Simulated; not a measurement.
# Ba2F2Zn2Sb2, r2SCAN with spin-orbit coupling: a self-consistent calculation at fixed positions

Program: an electronic-structure code (development build), plane waves with its own PAW datasets. The cell is strained, with displaced atoms. It was generated, and needn't be a real material.

## Input

Lengths are in Å, energies in eV and positions fractional. Keys for the starting density, mixing and convergence are left out.

```yaml
crystal:
  lattice:
    - [4.330808, -0.004286, 0.003512]
    - [-0.004286, 4.333534, 0.004998]
    - [0.007737, 0.011011, 9.559188]
  atoms:
    - { symbol: Ba, position: [0.758138, 0.734846, 0.352837] }
    - { symbol: Ba, position: [0.259581, 0.272252, 0.638517] }
    - { symbol: F, position: [0.21382, 0.783372, 0.496599] }
    - { symbol: F, position: [0.717334, 0.24263, 0.511445] }
    - { symbol: Zn, position: [0.234742, 0.775393, 0.001566] }
    - { symbol: Zn, position: [0.747635, 0.245197, 0.999252] }
    - { symbol: Sb, position: [0.247822, 0.255291, 0.164518] }
    - { symbol: Sb, position: [0.776081, 0.750875, 0.848743] }
kpoints:
  mp_grid: { grid: [4, 4, 2], shift: [0.5, 0.5, 0.0] }
magnetization:
  noncollinear: true
  spin_orbit: true
scf:
  occupations: { method: fermi_dirac }
hamiltonian:
  pseudopotentials: { kind: paw_fr }
  xc: r2scan
basis:
  ecutwfc: 500
```

## Result

- Free energy: -33154.6612 eV per cell, -4144.3327 eV per atom (its zero depends on the PAW datasets)
- Energy extrapolated to zero smearing: -33154.6611 eV per cell
- Valence electrons: 88
- k-points at the start of the run: 16
- Spin: spinor wavefunctions, with every site's spin moment under 0.01 μB

Electrons near each atom are the smooth valence density's integral over a sphere (radii in Å: Ba 1.40, F 0.96, Zn 1.40, Sb 1.40). The spheres may overlap, only waves up to 11 Å⁻¹ are summed, and the values aren't ionic charges.

| Atom | Electrons |
|---|---|
| Ba 1 | 7.39 |
| Ba 2 | 7.42 |
| F 3 | 6.77 |
| F 4 | 6.77 |
| Zn 5 | 11.40 |
| Zn 6 | 11.37 |
| Sb 7 | 13.35 |
| Sb 8 | 13.40 |

Long-wave Fourier components of the smooth valence density, as its integral over the cell times exp(-iG·r), in electrons:

| h k l | d, Å | Re | Im |
|---|---|---|---|
| 0 0 1 | 9.559 | 13.8 | -0.66 |
| 0 0 2 | 4.780 | 20.8 | -0.12 |
| 0 1 0 | 4.333 | 1.85 | -0.23 |
| 1 0 0 | 4.331 | 2.92 | -0.09 |
| 0 1 1 | 3.950 | -8.78 | 1.14 |
| 1 0 1 | 3.947 | -9.08 | 1.69 |
| 0 1 -1 | 3.943 | 10.4 | 0.78 |
| 1 0 -1 | 3.942 | 12.6 | 0.17 |
| 0 1 2 | 3.214 | -22.0 | 1.35 |
| 1 0 2 | 3.212 | -23.5 | 3.03 |
| 0 1 -2 | 3.207 | 28.9 | 0.36 |
| 1 0 -2 | 3.207 | 24.0 | -0.86 |
| 0 0 3 | 3.186 | -5.33 | 3.60 |
| 1 -1 0 | 3.066 | -2.27 | -6.55 |

This state isn't known to be the ground state.
